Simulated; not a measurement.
# OLa, a composed functional: a self-consistent calculation at fixed positions

Program: an electronic-structure code (development build), plane waves with its own PAW datasets. The cell is a known structure type with other elements put in, then strained and with its atoms displaced. It was generated, and needn't be a real material.

## Input

Lengths are in Å, energies in eV and positions fractional. Keys for the starting density, mixing and convergence are left out.

```yaml
crystal:
  lattice:
    - [0.025898, 2.585168, 2.557121]
    - [2.590118, -0.008289, 2.591308]
    - [2.56779, 2.597028, 0.014038]
  atoms:
    - { symbol: O, position: [0.965004, 0.977035, 0.019597] }
    - { symbol: La, position: [0.5257, 0.505587, 0.515949] }
kpoints:
  mp_grid: { grid: [6, 6, 6], shift: [0.0, 0.0, 0.5] }
magnetization:
  spin_polarized: false
scf:
  occupations: { method: fermi_dirac, width: 0.0116 }
  lower_state_search: "off"
hamiltonian:
  pseudopotentials: { kind: paw }
  xc: { exchange: { pbe: 0.24, rpbe: 0.76 }, correlation: lda }
basis:
  ecutwfc: 420
```

## Result

- Free energy: -6901.6881 eV per cell, -3450.8440 eV per atom (its zero depends on the PAW datasets)
- Energy extrapolated to zero smearing: -6901.6876 eV per cell
- Valence electrons: 17
- k-points at the start of the run: 108
- Spin: not polarised

Electrons near each atom are the smooth valence density's integral over a sphere (radii in Å: O 0.95, La 1.40). The spheres may overlap, only waves up to 11 Å⁻¹ are summed, and the values aren't ionic charges.

| Atom | Electrons |
|---|---|
| O 1 | 5.72 |
| La 2 | 8.43 |

Long-wave Fourier components of the smooth valence density, as its integral over the cell times exp(-iG·r), in electrons:

| h k l | d, Å | Re | Im |
|---|---|---|---|
| 0 1 0 | 3.000 | 0.42 | 0.80 |
| 1 1 1 | 2.987 | 0.53 | 2.27 |
| 0 0 1 | 2.965 | 0.50 | -0.16 |
| 1 0 0 | 2.947 | 0.48 | 1.62 |
| 1 0 1 | 2.595 | 7.08 | -0.39 |
| 1 1 0 | 2.567 | 6.76 | 0.88 |
| 0 1 1 | 2.566 | 7.06 | -0.32 |
| 0 1 -1 | 1.832 | 3.51 | 0.78 |
| 1 2 1 | 1.832 | 3.37 | 0.72 |
| 1 1 2 | 1.826 | 3.50 | -0.03 |
| 1 -1 0 | 1.823 | 3.56 | 0.09 |
| 2 1 1 | 1.818 | 3.17 | 0.80 |
| 1 0 -1 | 1.798 | 3.27 | 0.83 |
| 1 -1 1 | 1.567 | 1.71 | -0.02 |

This state isn't known to be the ground state.
